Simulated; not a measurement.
# NiLaSn, r2SCAN: a self-consistent calculation at fixed positions

Program: an electronic-structure code (development build), plane waves with its own PAW datasets. The cell is a known structure type with other elements put in, then strained and with its atoms displaced. It was generated, and needn't be a real material.

## Input

Lengths are in Å, energies in eV and positions fractional. Keys for the starting density, mixing and convergence are left out.

```yaml
crystal:
  lattice:
    - [0.002863, 3.300522, 3.260002]
    - [3.293886, 0.083229, 3.179637]
    - [3.348516, 3.274786, 0.028599]
  atoms:
    - { symbol: Ni, position: [0.506463, 0.489169, 0.510913] }
    - { symbol: La, position: [0.264228, 0.265212, 0.245799] }
    - { symbol: Sn, position: [0.020239, 0.987155, 0.001339] }
kpoints:
  mp_grid: { grid: [5, 5, 5], shift: [0.5, 0.0, 0.0] }
magnetization:
  spin_polarized: false
scf:
  occupations: { method: fermi_dirac }
  lower_state_search: "off"
hamiltonian:
  pseudopotentials: { kind: paw }
  xc: r2scan
basis:
  ecutwfc: 500
```

## Result

- Free energy: -18146.5507 eV per cell, -6048.8502 eV per atom (its zero depends on the PAW datasets)
- Energy extrapolated to zero smearing: -18146.5069 eV per cell
- Valence electrons: 43
- k-points at the start of the run: 63
- Spin: not polarised

Electrons near each atom are the smooth valence density's integral over a sphere (radii in Å: Ni 1.38, La 1.40, Sn 1.40). The spheres may overlap, only waves up to 11 Å⁻¹ are summed, and the values aren't ionic charges.

| Atom | Electrons |
|---|---|
| Ni 1 | 17.46 |
| La 2 | 8.59 |
| Sn 3 | 12.52 |

Long-wave Fourier components of the smooth valence density, as its integral over the cell times exp(-iG·r), in electrons:

| h k l | d, Å | Re | Im |
|---|---|---|---|
| 1 1 1 | 3.804 | -4.41 | 5.64 |
| 1 0 0 | 3.800 | -5.86 | -6.23 |
| 0 0 1 | 3.757 | -5.13 | -4.59 |
| 0 1 0 | 3.675 | -5.84 | -5.57 |
| 0 1 1 | 3.319 | 18.4 | 0.96 |
| 1 0 1 | 3.244 | 18.1 | -2.43 |
| 1 1 0 | 3.204 | 18.2 | 0.83 |
| 1 1 2 | 2.341 | 20.4 | -2.00 |
| 1 0 -1 | 2.324 | 20.3 | -0.68 |
| 2 1 1 | 2.319 | 20.1 | -2.65 |
| 1 -1 0 | 2.300 | 19.9 | -2.53 |
| 1 2 1 | 2.287 | 19.9 | -0.07 |
| 0 1 -1 | 2.242 | 19.4 | 1.85 |
| 0 1 2 | 2.003 | -5.23 | 2.42 |

This state isn't known to be the ground state.
